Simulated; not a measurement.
# Si2Tm, r2SCAN: a self-consistent calculation at fixed positions

Program: an electronic-structure code (development build), plane waves with its own PAW datasets. The cell is a known structure type with other elements put in, then strained and with its atoms displaced. It was generated, and needn't be a real material.

## Input

Lengths are in Å, energies in eV and positions fractional. Keys for the starting density, mixing and convergence are left out.

```yaml
crystal:
  lattice:
    - [3.746401, 0.056166, -0.055624]
    - [-1.824559, 3.196686, -0.058459]
    - [-0.059691, -0.1069, 4.086957]
  atoms:
    - { symbol: Si, position: [0.325237, 0.63277, 0.47122] }
    - { symbol: Si, position: [0.703833, 0.397505, 0.504215] }
    - { symbol: Tm, position: [0.074535, 0.062377, 0.996394] }
kpoints:
  mp_grid: { grid: [6, 6, 5], shift: [0.5, 0.5, 0.5] }
magnetization:
  spin_polarized: false
scf:
  occupations: { method: fermi_dirac }
  lower_state_search: standard
hamiltonian:
  pseudopotentials: { kind: paw }
  xc: r2scan
basis:
  ecutwfc: 500
```

## Result

- Free energy: -14200.2832 eV per cell, -4733.4277 eV per atom (its zero depends on the PAW datasets)
- Energy extrapolated to zero smearing: -14200.1602 eV per cell
- Valence electrons: 31
- k-points at the start of the run: 90
- Spin: not polarised

Electrons near each atom are the smooth valence density's integral over a sphere (radii in Å: Si 1.40, Tm 1.40). The spheres may overlap, only waves up to 11 Å⁻¹ are summed, and the values aren't ionic charges.

| Atom | Electrons |
|---|---|
| Si 1 | 4.25 |
| Si 2 | 4.19 |
| Tm 3 | 21.12 |

Long-wave Fourier components of the smooth valence density, as its integral over the cell times exp(-iG·r), in electrons:

| h k l | d, Å | Re | Im |
|---|---|---|---|
| 0 0 1 | 4.081 | 14.2 | 0.09 |
| 1 0 0 | 3.278 | 13.7 | -7.42 |
| 0 1 0 | 3.220 | 13.1 | -6.11 |
| 1 -1 0 | 3.197 | 15.4 | -1.25 |
| 1 0 -1 | 2.623 | 13.5 | -6.95 |
| 0 1 -1 | 2.595 | 14.1 | -5.97 |
| 1 -1 1 | 2.519 | 14.5 | -0.72 |
| 1 -1 -1 | 2.515 | 14.2 | -1.40 |
| 1 0 1 | 2.494 | 12.9 | -6.02 |
| 0 1 1 | 2.466 | 13.8 | -5.00 |
| 0 0 2 | 2.041 | 11.9 | 0.57 |
| 1 1 0 | 1.886 | 6.99 | -8.25 |
| 2 -1 0 | 1.872 | 9.00 | -5.61 |
| 1 -2 0 | 1.840 | 9.88 | 3.27 |

This state isn't known to be the ground state.
